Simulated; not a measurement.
# O5Se2Ag6N2, PBE: a self-consistent calculation at fixed positions

Program: an electronic-structure code (development build), plane waves with its own PAW datasets. The cell is a crystal's, with a point defect. It was generated, and needn't be a real material.

## Input

Lengths are in Å, energies in eV and positions fractional. Keys for the starting density, mixing and convergence are left out.

```yaml
crystal:
  lattice:
    - [4.364484, 2.306293, 3.866923]
    - [-4.389326, 2.395359, 3.837255]
    - [0.064712, -4.829252, 3.934317]
  atoms:
    - { symbol: O, position: [0.196482, 0.126688, 0.840642] }
    - { symbol: O, position: [0.836698, 0.1699, 0.135694] }
    - { symbol: O, position: [0.139174, 0.846179, 0.169383] }
    - { symbol: O, position: [0.640104, 0.675087, 0.357413] }
    - { symbol: O, position: [0.683947, 0.34968, 0.632441] }
    - { symbol: Se, position: [0.008185, 0.001783, 0.998357] }
    - { symbol: Se, position: [0.48116, 0.504224, 0.506404] }
    - { symbol: Ag, position: [0.992229, 0.81667, 0.520445] }
    - { symbol: Ag, position: [0.525012, 0.995236, 0.845062] }
    - { symbol: Ag, position: [0.844207, 0.516229, 0.992079] }
    - { symbol: Ag, position: [0.022098, 0.341498, 0.488247] }
    - { symbol: Ag, position: [0.330907, 0.482061, 0.026477] }
    - { symbol: Ag, position: [0.49034, 0.019946, 0.339494] }
    - { symbol: "N", position: [0.836825, 0.854754, 0.851694] }
    - { symbol: "N", position: [0.339784, 0.351413, 0.361205] }
kpoints:
  mp_grid: { grid: [3, 3, 3], shift: [0.0, 0.0, 0.5] }
magnetization:
  spin_polarized: false
scf:
  occupations: { method: methfessel_paxton, width: 0.012 }
  lower_state_search: "off"
hamiltonian:
  pseudopotentials: { kind: paw }
  xc: pbe
basis:
  ecutwfc: 420
```

## Result

- Free energy: -60072.7663 eV per cell, -4004.8511 eV per atom (its zero depends on the PAW datasets)
- Energy extrapolated to zero smearing: -60072.7663 eV per cell
- Valence electrons: 186
- k-points at the start of the run: 14
- Spin: not polarised

Electrons near each atom are the smooth valence density's integral over a sphere (radii in Å: O 0.95, Se 1.40, Ag 1.40, N 1.02). The spheres may overlap, only waves up to 11 Å⁻¹ are summed, and the values aren't ionic charges.

| Atom | Electrons |
|---|---|
| O 1 | 5.79 |
| O 2 | 5.70 |
| O 3 | 5.75 |
| O 4 | 5.76 |
| O 5 | 5.63 |
| Se 6 | 17.67 |
| Se 7 | 16.75 |
| Ag 8 | 17.93 |
| Ag 9 | 18.00 |
| Ag 10 | 17.91 |
| Ag 11 | 18.06 |
| Ag 12 | 17.89 |
| Ag 13 | 17.88 |
| N 14 | 4.87 |
| N 15 | 5.03 |

Long-wave Fourier components of the smooth valence density, as its integral over the cell times exp(-iG·r), in electrons:

| h k l | d, Å | Re | Im |
|---|---|---|---|
| 0 1 0 | 6.280 | 1.67 | -4.24 |
| 1 0 0 | 6.230 | 3.72 | 1.75 |
| 0 0 1 | 6.171 | 2.23 | -5.11 |
| 1 0 1 | 4.646 | -1.67 | 4.38 |
| 0 1 1 | 4.588 | 9.42 | 5.65 |
| 1 1 0 | 4.471 | -5.70 | 6.06 |
| 1 -1 0 | 4.376 | 8.74 | -4.84 |
| 0 1 -1 | 4.236 | 9.51 | -3.89 |
| 1 0 -1 | 4.162 | 13.9 | -2.86 |
| 1 1 1 | 3.879 | 3.10 | -4.51 |
| 1 -1 1 | 3.606 | 4.62 | 2.64 |
| 1 -1 -1 | 3.534 | -5.89 | -0.82 |
| 1 1 -1 | 3.408 | 1.96 | 2.95 |
| 0 2 0 | 3.140 | 48.8 | 21.7 |

This state isn't known to be the ground state.
